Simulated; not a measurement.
# Ti2O2, PBE +U: a self-consistent calculation at fixed positions

Program: an electronic-structure code (development build), plane waves with its own PAW datasets. The cell is a known structure type with other elements put in, at an estimated volume. It was generated, and needn't be a real material.

## Input

Lengths are in Å, energies in eV and positions fractional. Keys for the starting density, mixing and convergence are left out.

```yaml
crystal:
  lattice:
    - [4.45284152, 2.22642076, 2.22642076]
    - [2.22642076, 4.45284152, 2.22642076]
    - [2.22642076, 2.22642076, 4.45284152]
  symmetry: { detect: false, time_reversal: true }
  atoms:
    - { symbol: Ti, position: [0.0, 0.0, 0.0], spin: 2.0 }
    - { symbol: Ti, position: [0.5, 0.5, 0.5], spin: -2.0 }
    - { symbol: O, position: [0.25, 0.25, 0.25] }
    - { symbol: O, position: [0.75, 0.75, 0.75] }
kpoints:
  mp_grid: { grid: [7, 7, 7], shift: [0.5, 0.5, 0.5] }
magnetization:
  spin_polarized: true
scf:
  occupations: { method: fermi_dirac, width: 0.0738 }
  lower_state_search: "off"
hamiltonian:
  pseudopotentials: { kind: paw }
  xc: pbe
  hubbard:
    projectors: all-electron-ortho-atomic
    sites: [{ l: d, u_eff: 4.17, site: 0 }, { l: d, u_eff: 4.17, site: 1 }]
basis:
  ecutwfc: 420
```

## Result

- Free energy: -6133.0482 eV per cell, -1533.2621 eV per atom (its zero depends on the PAW datasets)
- Energy extrapolated to zero smearing: -6133.0482 eV per cell
- Valence electrons: 36
- k-points at the start of the run: 172
- Spin: collinear
- Total spin moment of the cell: about 0.0 μB

Electrons near each atom are the smooth valence density's integral over a sphere (radii in Å: Ti 1.40, O 0.95). The spheres may overlap, only waves up to 11 Å⁻¹ are summed, and the values aren't ionic charges. The spin moments are the program's own, from other spheres that don't overlap.

| Atom | Electrons | Spin moment, μB |
|---|---|---|
| Ti 1 | 11.04 | 1.36 |
| Ti 2 | 11.04 | -1.36 |
| O 3 | 5.76 | 0.00 |
| O 4 | 5.76 | 0.00 |

Long-wave Fourier components of the smooth valence density, as its integral over the cell times exp(-iG·r), in electrons:

| h k l | d, Å | Re | Im |
|---|---|---|---|
| 2 2 2 | 2.571 | 4.86 | 0.00 |
| 0 1 1 | 2.571 | 4.86 | 0.00 |
| 1 0 1 | 2.571 | 5.04 | 0.00 |
| 1 1 0 | 2.571 | 4.86 | 0.00 |
| 1 1 2 | 2.226 | 18.2 | 0.00 |
| 1 2 1 | 2.226 | 18.2 | 0.00 |
| 2 1 1 | 2.226 | 18.2 | 0.00 |
| 3 3 2 | 1.574 | 10.5 | 0.00 |
| 2 3 3 | 1.574 | 10.5 | 0.00 |
| 3 2 3 | 1.574 | 11.0 | 0.00 |
| 0 1 -1 | 1.574 | 11.0 | 0.00 |
| 1 0 -1 | 1.574 | 10.5 | 0.00 |
| 1 -1 0 | 1.574 | 11.0 | 0.00 |
| 1 2 3 | 1.343 | 1.66 | 0.00 |

This state isn't known to be the ground state.
